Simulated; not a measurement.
# GeCoSe4Cu2, a composed functional: a self-consistent calculation at fixed positions

Program: an electronic-structure code (development build), plane waves with its own PAW datasets. The cell is a known structure type with other elements put in, at an estimated volume. It was generated, and needn't be a real material.

## Input

Lengths are in Å, energies in eV and positions fractional. Keys for the starting density, mixing and convergence are left out.

```yaml
crystal:
  lattice:
    - [0.0, 5.456355, 0.0]
    - [5.456355, 0.0, 0.0]
    - [2.728178, 2.728178, -5.455243]
  atoms:
    - { symbol: Ge, position: [0.5, 0.5, 0.0] }
    - { symbol: Co, position: [0.0, 0.0, 0.0] }
    - { symbol: Se, position: [0.3753, 0.3753, 0.7336] }
    - { symbol: Se, position: [0.6247, 0.1089, 0.2664] }
    - { symbol: Se, position: [0.8911, 0.8911, 0.7336] }
    - { symbol: Se, position: [0.1089, 0.6247, 0.2664] }
    - { symbol: Cu, position: [0.75, 0.25, 0.5] }
    - { symbol: Cu, position: [0.25, 0.75, 0.5] }
kpoints:
  mp_grid: { grid: [2, 2, 2], shift: [0, 0, 0] }
magnetization:
  spin_polarized: false
scf:
  occupations: { method: methfessel_paxton, width: 0.2034 }
hamiltonian:
  pseudopotentials: { kind: paw }
  xc:
    exchange: pbe
    correlation: pbe
    exx: { coeff: 0.29, omega: 0.168 }
basis:
  ecutwfc: 420
```

## Result

The hybrid ran on the mesh above. Its free energy and density were then corrected to a 4×4×4 mesh, by adding the change that a PBE run showed between the two meshes.

- Free energy: -44551.7747 eV per cell, -5568.9718 eV per atom (its zero depends on the PAW datasets)
- Valence electrons: 133
- k-points at the start of the run: 4
- Spin: not polarised

Electrons near each atom are the smooth valence density's integral over a sphere (radii in Å: Ge 1.40, Co 1.39, Se 1.40, Cu 1.40). The spheres may overlap, only waves up to 11 Å⁻¹ are summed, and the values aren't ionic charges.

| Atom | Electrons |
|---|---|
| Ge 1 | 12.93 |
| Co 2 | 16.69 |
| Se 3 | 15.24 |
| Se 4 | 15.24 |
| Se 5 | 15.24 |
| Se 6 | 15.24 |
| Cu 7 | 19.02 |
| Cu 8 | 19.02 |

Long-wave Fourier components of the smooth valence density, as its integral over the cell times exp(-iG·r), in electrons:

| h k l | d, Å | Re | Im |
|---|---|---|---|
| 0 0 1 | 5.455 | -13.0 | 0.00 |
| 0 1 1 | 4.880 | 5.04 | 0.00 |
| 1 0 0 | 4.880 | 5.04 | 0.00 |
| 1 0 1 | 4.880 | 5.04 | 0.00 |
| 0 1 0 | 4.880 | 5.04 | 0.00 |
| 1 1 1 | 3.858 | -7.30 | 0.00 |
| 1 -1 0 | 3.858 | -7.30 | 0.00 |
| 1 1 0 | 3.150 | 52.6 | 44.5 |
| 1 1 2 | 3.150 | 52.6 | -44.5 |
| 1 -1 -1 | 3.150 | 52.6 | -44.5 |
| 1 -1 1 | 3.150 | 52.6 | 44.5 |
| 1 0 -1 | 3.026 | 1.35 | 0.00 |
| 0 1 2 | 3.026 | 1.35 | 0.00 |
| 0 1 -1 | 3.026 | 1.35 | 0.00 |

This state isn't known to be the ground state.
